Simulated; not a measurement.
# LaF2S2, r2SCAN: a self-consistent calculation at fixed positions

Program: an electronic-structure code (development build), plane waves with its own PAW datasets. The system is an isolated atom, molecule or cluster in a periodic box.

## Input

Lengths are in Å, energies in eV and positions fractional. Keys for the starting density, mixing and convergence are left out.

```yaml
crystal:
  lattice:
    - [11.324553, 0.0, 0.0]
    - [0.0, 11.324553, 0.0]
    - [0.0, 0.0, 11.324553]
  atoms:
    - { symbol: La, position: [0.5, 0.5, 0.5] }
    - { symbol: F, position: [0.636031381, 0.636031381, 0.636031381] }
    - { symbol: F, position: [0.636031381, 0.363968619, 0.363968619] }
    - { symbol: S, position: [0.367186277, 0.632813723, 0.367186277] }
    - { symbol: S, position: [0.367186277, 0.367186277, 0.632813723] }
kpoints:
  mp_grid: { grid: [1, 1, 1], shift: [0.0, 0.0, 0.0] }
magnetization:
  spin_polarized: false
scf:
  occupations: { method: fermi_dirac }
  lower_state_search: "off"
hamiltonian:
  pseudopotentials: { kind: paw }
  xc: r2scan
total_charge: -1
basis:
  ecutwfc: 500
```

## Result

- Free energy: -9699.0609 eV per cell, -1939.8122 eV per atom (its zero depends on the PAW datasets)
- Energy extrapolated to zero smearing: -9698.8400 eV per cell
- Valence electrons: 38
- k-points at the start of the run: 1
- Spin: not polarised

Electrons near each atom are the smooth valence density's integral over a sphere (radii in Å: La 1.40, F 0.96, S 1.32). The spheres may overlap, only waves up to 11 Å⁻¹ are summed, and the values aren't ionic charges.

| Atom | Electrons |
|---|---|
| La 1 | 8.16 |
| F 2 | 6.62 |
| F 3 | 6.62 |
| S 4 | 5.10 |
| S 5 | 5.10 |

Long-wave Fourier components of the smooth valence density, as its integral over the cell times exp(-iG·r), in electrons:

| h k l | d, Å | Re | Im |
|---|---|---|---|
| 0 0 1 | 11.325 | -27.0 | 0.00 |
| 0 1 0 | 11.325 | -27.0 | 0.00 |
| 1 0 0 | 11.325 | -27.1 | 2.21 |
| 0 1 1 | 8.008 | 17.9 | 0.00 |
| 0 1 -1 | 8.008 | 22.0 | 0.00 |
| 1 0 1 | 8.008 | 19.9 | -1.50 |
| 1 0 -1 | 8.008 | 19.9 | -1.50 |
| 1 1 0 | 8.008 | 19.9 | -1.50 |
| 1 -1 0 | 8.008 | 19.9 | -1.50 |
| 1 1 1 | 6.538 | -13.9 | -9.40 |
| 1 1 -1 | 6.538 | -16.6 | 11.4 |
| 1 -1 1 | 6.538 | -16.6 | 11.4 |
| 1 -1 -1 | 6.538 | -13.9 | -9.40 |
| 0 0 2 | 5.662 | 4.70 | 0.00 |

This state isn't known to be the ground state.
